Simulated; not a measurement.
# S8Cr5KF, r2SCAN: a self-consistent calculation at fixed positions

Program: an electronic-structure code (development build), plane waves with its own PAW datasets. The cell is a crystal's, with a point defect. It was generated, and needn't be a real material.

## Input

Lengths are in Å, energies in eV and positions fractional. Keys for the starting density, mixing and convergence are left out.

```yaml
crystal:
  lattice:
    - [-0.002285, 3.464032, -0.000477]
    - [8.932137, -1.737915, 0.007595]
    - [2.226465, -0.000326, -8.334453]
  atoms:
    - { symbol: S, position: [0.121112, 0.179799, 0.163454] }
    - { symbol: S, position: [0.930889, 0.829661, 0.827307] }
    - { symbol: S, position: [0.260593, 0.485916, 0.835485] }
    - { symbol: S, position: [0.755399, 0.515414, 0.166143] }
    - { symbol: Cr, position: [0.995454, 0.998334, 0.004144] }
    - { symbol: Cr, position: [0.314287, 0.693367, 0.966632] }
    - { symbol: Cr, position: [0.643434, 0.312293, 0.015557] }
    - { symbol: Cr, position: [0.324908, 0.580096, 0.348283] }
    - { symbol: Cr, position: [0.713587, 0.448391, 0.658111] }
    - { symbol: S, position: [0.561745, 0.142568, 0.854761] }
    - { symbol: S, position: [0.41267, 0.854906, 0.162666] }
    - { symbol: S, position: [0.169384, 0.348056, 0.504471] }
    - { symbol: S, position: [0.855321, 0.66086, 0.477998] }
    - { symbol: K, position: [0.473423, 0.996627, 0.512184] }
    - { symbol: F, position: [0.273636, 0.629263, 0.646639] }
kpoints:
  mp_grid: { grid: [5, 2, 2], shift: [0.5, 0.0, 0.5] }
magnetization:
  spin_polarized: false
scf:
  occupations: { method: fermi_dirac, width: 0.0956 }
  lower_state_search: "off"
hamiltonian:
  pseudopotentials: { kind: paw }
  xc: r2scan
total_charge: -2
basis:
  ecutwfc: 500
```

## Result

- Free energy: -26495.8388 eV per cell, -1766.3893 eV per atom (its zero depends on the PAW datasets)
- Energy extrapolated to zero smearing: -26495.5362 eV per cell
- Valence electrons: 136
- k-points at the start of the run: 10
- Spin: not polarised

Electrons near each atom are the smooth valence density's integral over a sphere (radii in Å: S 1.32, Cr 1.40, K 1.40, F 0.96). The spheres may overlap, only waves up to 11 Å⁻¹ are summed, and the values aren't ionic charges.

| Atom | Electrons |
|---|---|
| S 1 | 5.57 |
| S 2 | 5.61 |
| S 3 | 5.85 |
| S 4 | 5.46 |
| Cr 5 | 13.72 |
| Cr 6 | 13.58 |
| Cr 7 | 13.67 |
| Cr 8 | 13.84 |
| Cr 9 | 13.74 |
| S 10 | 5.57 |
| S 11 | 5.51 |
| S 12 | 5.52 |
| S 13 | 5.80 |
| K 14 | 7.84 |
| F 15 | 6.86 |

Long-wave Fourier components of the smooth valence density, as its integral over the cell times exp(-iG·r), in electrons:

| h k l | d, Å | Re | Im |
|---|---|---|---|
| 0 1 0 | 8.630 | -22.3 | 7.67 |
| 0 0 1 | 8.336 | 18.4 | 6.57 |
| 0 1 1 | 6.957 | 19.4 | -9.40 |
| 0 1 -1 | 5.348 | 16.3 | -0.65 |
| 0 2 0 | 4.315 | 13.8 | -7.33 |
| 0 2 1 | 4.312 | -23.2 | 7.62 |
| 0 1 2 | 4.200 | 2.98 | -0.82 |
| 0 0 2 | 4.168 | 25.6 | -3.75 |
| 0 2 -1 | 3.484 | -8.06 | 3.41 |
| 0 2 2 | 3.478 | 7.35 | -2.45 |
| 0 1 -2 | 3.424 | 22.8 | -4.44 |
| 1 -1 0 | 3.397 | -9.36 | 0.63 |
| 1 0 0 | 3.395 | -10.4 | -8.36 |
| 1 -1 -1 | 3.203 | -5.86 | 0.25 |

This state isn't known to be the ground state.
